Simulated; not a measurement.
# Rb2Se2Pb2, r2SCAN: a self-consistent calculation at fixed positions

Program: an electronic-structure code (development build), plane waves with its own PAW datasets. The cell is a known structure type with other elements put in, at an estimated volume. It was generated, and needn't be a real material.

## Input

Lengths are in Å, energies in eV and positions fractional. Keys for the starting density, mixing and convergence are left out.

```yaml
crystal:
  lattice:
    - [5.076941, 0.0, 0.0]
    - [0.0, 5.076941, 0.0]
    - [0.0, 0.0, 8.227901]
  atoms:
    - { symbol: Rb, position: [0.25, 0.25, 0.65] }
    - { symbol: Rb, position: [0.75, 0.75, 0.35] }
    - { symbol: Se, position: [0.25, 0.25, 0.21] }
    - { symbol: Se, position: [0.75, 0.75, 0.79] }
    - { symbol: Pb, position: [0.75, 0.25, 0.0] }
    - { symbol: Pb, position: [0.25, 0.75, 0.0] }
kpoints:
  mp_grid: { grid: [4, 4, 3], shift: [0.5, 0.5, 0.0] }
magnetization:
  spin_polarized: false
scf:
  occupations: { method: fermi_dirac, width: 0.0192 }
  lower_state_search: "off"
hamiltonian:
  pseudopotentials: { kind: paw }
  xc: r2scan
basis:
  ecutwfc: 500
```

## Result

- Free energy: -41356.9250 eV per cell, -6892.8208 eV per atom (its zero depends on the PAW datasets)
- Energy extrapolated to zero smearing: -41356.9167 eV per cell
- Valence electrons: 78
- k-points at the start of the run: 6
- Spin: not polarised

Electrons near each atom are the smooth valence density's integral over a sphere (radii in Å: Rb 1.40, Se 1.40, Pb 1.40). The spheres may overlap, only waves up to 11 Å⁻¹ are summed, and the values aren't ionic charges.

| Atom | Electrons |
|---|---|
| Rb 1 | 7.46 |
| Rb 2 | 7.46 |
| Se 3 | 14.97 |
| Se 4 | 14.97 |
| Pb 5 | 11.96 |
| Pb 6 | 11.96 |

Long-wave Fourier components of the smooth valence density, as its integral over the cell times exp(-iG·r), in electrons:

| h k l | d, Å | Re | Im |
|---|---|---|---|
| 0 0 1 | 8.228 | 23.7 | 0.00 |
| 0 1 1 | 4.321 | -16.1 | 0.00 |
| 0 1 -1 | 4.321 | 16.1 | 0.00 |
| 1 0 1 | 4.321 | -16.1 | 0.00 |
| 1 0 -1 | 4.321 | 16.1 | 0.00 |
| 0 0 2 | 4.114 | -6.91 | 0.00 |
| 1 1 0 | 3.590 | -16.9 | 0.00 |
| 1 -1 0 | 3.590 | 16.9 | 0.00 |
| 1 1 1 | 3.290 | 16.1 | 0.00 |
| 1 1 -1 | 3.290 | 16.1 | 0.00 |
| 1 -1 1 | 3.290 | -16.1 | 0.00 |
| 1 -1 -1 | 3.290 | -16.1 | 0.00 |
| 0 1 2 | 3.196 | -19.4 | 0.00 |
| 0 1 -2 | 3.196 | 19.4 | 0.00 |

This state isn't known to be the ground state.
